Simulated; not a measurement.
# Sn4Mn2, r2SCAN: a self-consistent calculation at fixed positions

Program: an electronic-structure code (development build), plane waves with its own PAW datasets. The cell is a known structure type with other elements put in, then strained and with its atoms displaced. It was generated, and needn't be a real material.

## Input

Lengths are in Å, energies in eV and positions fractional. Keys for the starting density, mixing and convergence are left out.

```yaml
crystal:
  lattice:
    - [-3.141257, 3.154498, 2.739509]
    - [3.186228, -3.162492, 2.798949]
    - [3.094874, 3.116109, -2.74848]
  atoms:
    - { symbol: Sn, position: [0.683216, 0.188279, 0.844193] }
    - { symbol: Sn, position: [0.14009, 0.343023, 0.469609] }
    - { symbol: Sn, position: [0.339257, 0.837364, 0.17836] }
    - { symbol: Sn, position: [0.855339, 0.685474, 0.525605] }
    - { symbol: Mn, position: [0.250224, 0.268603, 0.985454] }
    - { symbol: Mn, position: [0.751014, 0.754749, 0.013185] }
kpoints:
  mp_grid: { grid: [4, 4, 4], shift: [0.0, 0.5, 0.0] }
magnetization:
  spin_polarized: false
scf:
  occupations: { method: fermi_dirac }
  lower_state_search: "off"
hamiltonian:
  pseudopotentials: { kind: paw }
  xc: r2scan
basis:
  ecutwfc: 500
```

## Result

- Free energy: -31959.9546 eV per cell, -5326.6591 eV per atom (its zero depends on the PAW datasets)
- Energy extrapolated to zero smearing: -31959.8424 eV per cell
- Valence electrons: 86
- k-points at the start of the run: 32
- Spin: not polarised

Electrons near each atom are the smooth valence density's integral over a sphere (radii in Å: Sn 1.40, Mn 1.40). The spheres may overlap, only waves up to 11 Å⁻¹ are summed, and the values aren't ionic charges.

| Atom | Electrons |
|---|---|
| Sn 1 | 12.41 |
| Sn 2 | 12.41 |
| Sn 3 | 12.39 |
| Sn 4 | 12.41 |
| Mn 5 | 14.72 |
| Mn 6 | 14.71 |

Long-wave Fourier components of the smooth valence density, as its integral over the cell times exp(-iG·r), in electrons:

| h k l | d, Å | Re | Im |
|---|---|---|---|
| 1 -1 0 | 4.470 | 12.1 | 2.39 |
| 0 0 1 | 4.405 | 14.6 | -0.94 |
| 0 1 0 | 4.187 | -1.55 | 0.20 |
| 0 1 -1 | 4.156 | -1.81 | -0.97 |
| 1 0 0 | 4.145 | 3.27 | 0.86 |
| 1 0 -1 | 4.121 | -1.04 | 0.03 |
| 1 -1 -1 | 3.140 | 3.57 | -0.10 |
| 1 -1 1 | 3.135 | 9.46 | 1.63 |
| 1 1 -1 | 2.769 | 10.5 | -0.98 |
| 1 -2 0 | 2.532 | -21.1 | -3.43 |
| 1 -2 1 | 2.524 | 17.6 | 2.43 |
| 0 1 1 | 2.506 | 18.6 | -2.44 |
| 2 -1 0 | 2.504 | 20.7 | 1.21 |
| 2 -1 -1 | 2.500 | -21.2 | -1.52 |

This state isn't known to be the ground state.
